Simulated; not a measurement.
# SbCr3O, r2SCAN +U: a self-consistent calculation at fixed positions

Program: an electronic-structure code (development build), plane waves with its own PAW datasets. The cell is a known structure type with other elements put in, then strained and with its atoms displaced. It was generated, and needn't be a real material.

## Input

Lengths are in Å, energies in eV and positions fractional. Keys for the starting density, mixing and convergence are left out.

```yaml
crystal:
  lattice:
    - [4.426038, -0.008517, 0.016784]
    - [-0.008517, 4.419665, 0.035356]
    - [0.016784, 0.035356, 4.346342]
  atoms:
    - { symbol: Sb, position: [0.502022, 0.503106, 0.491457] }
    - { symbol: Cr, position: [0.508421, 0.018225, 0.966131], spin: -3.06 }
    - { symbol: Cr, position: [0.0141, 0.506401, 0.039048], spin: -4.74 }
    - { symbol: Cr, position: [0.003499, 0.97776, 0.467675], spin: -3.06 }
    - { symbol: O, position: [0.981431, 0.96603, 0.028893] }
kpoints:
  mp_grid: { grid: [4, 4, 4], shift: [0.5, 0.5, 0.5] }
magnetization:
  spin_polarized: true
scf:
  occupations: { method: gaussian, width: 0.035 }
  lower_state_search: "off"
hamiltonian:
  pseudopotentials: { kind: paw }
  xc: r2scan
  hubbard:
    projectors: all-electron-ortho-atomic
    sites: [{ species: Cr, l: d, u_eff: 5.74 }]
basis:
  ecutwfc: 500
```

## Result

- Free energy: -17210.4906 eV per cell, -3442.0981 eV per atom (its zero depends on the PAW datasets)
- Valence electrons: 63
- Spin: collinear
- Total spin moment of the cell: about -13.0 μB

Electrons near each atom are the smooth valence density's integral over a sphere (radii in Å: Sb 1.40, Cr 1.40, O 0.95). The spheres may overlap, only waves up to 11 Å⁻¹ are summed, and the values aren't ionic charges. The spin moments are the program's own, from other spheres that don't overlap.

| Atom | Electrons | Spin moment, μB |
|---|---|---|
| Sb 1 | 13.20 | 0.37 |
| Cr 2 | 13.10 | -3.60 |
| Cr 3 | 13.16 | -3.46 |
| Cr 4 | 13.22 | -3.19 |
| O 5 | 5.76 | 0.18 |

Long-wave Fourier components of the smooth valence density, as its integral over the cell times exp(-iG·r), in electrons:

| h k l | d, Å | Re | Im |
|---|---|---|---|
| 1 0 0 | 4.426 | 5.03 | 0.10 |
| 0 1 0 | 4.419 | 4.83 | 2.08 |
| 0 0 1 | 4.346 | 4.82 | -4.21 |
| 1 -1 0 | 3.133 | 3.88 | -2.08 |
| 0 1 1 | 3.124 | 5.06 | 0.90 |
| 1 1 0 | 3.121 | 3.88 | 5.22 |
| 1 0 1 | 3.113 | 3.83 | -6.42 |
| 1 0 -1 | 3.089 | 4.32 | 6.97 |
| 0 1 -1 | 3.074 | 3.39 | -3.36 |
| 1 1 1 | 2.555 | -28.0 | 0.48 |
| 1 -1 -1 | 2.549 | -28.1 | 3.34 |
| 1 -1 1 | 2.534 | -28.3 | -1.76 |
| 1 1 -1 | 2.515 | -28.4 | 5.46 |
| 2 0 0 | 2.213 | 32.2 | -1.82 |

This state isn't known to be the ground state.
